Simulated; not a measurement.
# CsHgI3, PBE: a self-consistent calculation at fixed positions

Program: an electronic-structure code (development build), plane waves with its own PAW datasets. The cell is a known structure type with other elements put in, then strained and with its atoms displaced. It was generated, and needn't be a real material.

## Input

Lengths are in Å, energies in eV and positions fractional. Keys for the starting density, mixing and convergence are left out.

```yaml
crystal:
  lattice:
    - [5.828771, -0.141094, -0.051806]
    - [-0.141094, 6.024063, -0.019087]
    - [-0.051806, -0.019087, 5.604543]
  atoms:
    - { symbol: Cs, position: [0.957217, 0.026327, 0.956007] }
    - { symbol: Hg, position: [0.496269, 0.448346, 0.477012] }
    - { symbol: I, position: [0.00624, 0.525589, 0.501199] }
    - { symbol: I, position: [0.455249, 0.984931, 0.49894] }
    - { symbol: I, position: [0.51719, 0.457365, 0.009593] }
kpoints:
  mp_grid: { grid: [3, 3, 3], shift: [0.0, 0.0, 0.0] }
magnetization:
  spin_polarized: false
scf:
  occupations: { method: cold, width: 0.0718 }
  lower_state_search: "off"
hamiltonian:
  pseudopotentials: { kind: paw }
  xc: pbe
basis:
  ecutwfc: 420
```

## Result

- Free energy: -42026.1854 eV per cell, -8405.2371 eV per atom (its zero depends on the PAW datasets)
- Energy extrapolated to zero smearing: -42026.1869 eV per cell
- Valence electrons: 80
- k-points at the start of the run: 14
- Spin: not polarised

Electrons near each atom are the smooth valence density's integral over a sphere (radii in Å: Cs 1.40, Hg 1.40, I 1.40). The spheres may overlap, only waves up to 11 Å⁻¹ are summed, and the values aren't ionic charges.

| Atom | Electrons |
|---|---|
| Cs 1 | 6.68 |
| Hg 2 | 18.59 |
| I 3 | 15.11 |
| I 4 | 15.12 |
| I 5 | 15.17 |

Long-wave Fourier components of the smooth valence density, as its integral over the cell times exp(-iG·r), in electrons:

| h k l | d, Å | Re | Im |
|---|---|---|---|
| 0 1 0 | 6.019 | -24.1 | -6.80 |
| 1 0 0 | 5.823 | -25.0 | -1.75 |
| 0 0 1 | 5.604 | -25.4 | -1.60 |
| 1 -1 0 | 4.288 | 5.80 | -11.2 |
| 0 1 -1 | 4.116 | 7.23 | -6.44 |
| 1 1 0 | 4.089 | 7.31 | 5.55 |
| 0 1 1 | 4.087 | 5.80 | 1.44 |
| 1 0 -1 | 4.075 | 6.76 | 2.52 |
| 1 0 1 | 4.001 | 6.00 | 11.1 |
| 1 -1 -1 | 3.420 | 24.2 | 6.50 |
| 1 -1 1 | 3.392 | 21.5 | 3.25 |
| 1 1 -1 | 3.331 | 22.2 | 0.93 |
| 1 1 1 | 3.275 | 23.1 | -2.13 |
| 0 2 0 | 3.009 | 41.1 | 10.5 |

This state isn't known to be the ground state.
